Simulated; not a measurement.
# CuS2Cl2, PBE0: a self-consistent calculation at fixed positions

Program: an electronic-structure code (development build), plane waves with its own PAW datasets. The cell is a known structure type with other elements put in, at an estimated volume. It was generated, and needn't be a real material.

## Input

Lengths are in Å, energies in eV and positions fractional. Keys for the starting density, mixing and convergence are left out.

```yaml
crystal:
  lattice:
    - [-4.21051947, 0.0, 0.0]
    - [0.0, -4.4073563, 4.34846482]
    - [0.0, 4.4073563, 4.34846482]
  atoms:
    - { symbol: Cu, position: [0.0, 0.0, 0.0], spin: 1.0 }
    - { symbol: S, position: [0.0, 0.75, 0.25] }
    - { symbol: S, position: [0.0, 0.25, 0.75] }
    - { symbol: Cl, position: [0.5, 0.226, 0.226] }
    - { symbol: Cl, position: [0.5, 0.774, 0.774] }
kpoints:
  mp_grid: { grid: [4, 3, 3], shift: [0, 0, 0] }
magnetization:
  spin_polarized: true
scf:
  occupations: { method: fermi_dirac }
hamiltonian:
  pseudopotentials: { kind: paw }
  xc: pbe0
basis:
  ecutwfc: 420
```

## Result

- Free energy: -10586.7817 eV per cell, -2117.3563 eV per atom (its zero depends on the PAW datasets)
- Energy extrapolated to zero smearing: -10586.7817 eV per cell
- Valence electrons: 45
- k-points at the start of the run: 12
- Spin: collinear
- Total spin moment of the cell: about 5.0 μB

Electrons near each atom are the smooth valence density's integral over a sphere (radii in Å: Cu 1.40, S 1.32, Cl 1.28). The spheres may overlap, only waves up to 11 Å⁻¹ are summed, and the values aren't ionic charges. The spin moments are the program's own, from other spheres that don't overlap.

| Atom | Electrons | Spin moment, μB |
|---|---|---|
| Cu 1 | 18.34 | 0.60 |
| S 2 | 4.80 | 1.05 |
| S 3 | 4.80 | 1.05 |
| Cl 4 | 6.08 | 0.34 |
| Cl 5 | 6.08 | 0.34 |

Long-wave Fourier components of the smooth valence density, as its integral over the cell times exp(-iG·r), in electrons:

| h k l | d, Å | Re | Im |
|---|---|---|---|
| 0 0 1 | 6.191 | 19.3 | 0.00 |
| 0 1 0 | 6.191 | 19.3 | 0.00 |
| 0 1 -1 | 4.407 | 19.1 | 0.00 |
| 0 1 1 | 4.348 | 14.3 | 0.00 |
| 1 0 0 | 4.210 | 13.7 | 0.00 |
| 1 0 1 | 3.482 | 14.1 | 0.00 |
| 1 0 -1 | 3.482 | 14.1 | 0.00 |
| 1 1 0 | 3.482 | 14.1 | 0.00 |
| 1 -1 0 | 3.482 | 14.1 | 0.00 |
| 0 0 2 | 3.095 | 2.62 | 0.00 |
| 0 2 0 | 3.095 | 2.62 | 0.00 |
| 1 1 -1 | 3.045 | 2.46 | 0.00 |
| 1 -1 1 | 3.045 | 2.46 | 0.00 |
| 1 1 1 | 3.025 | 26.5 | 0.00 |

This state isn't known to be the ground state.
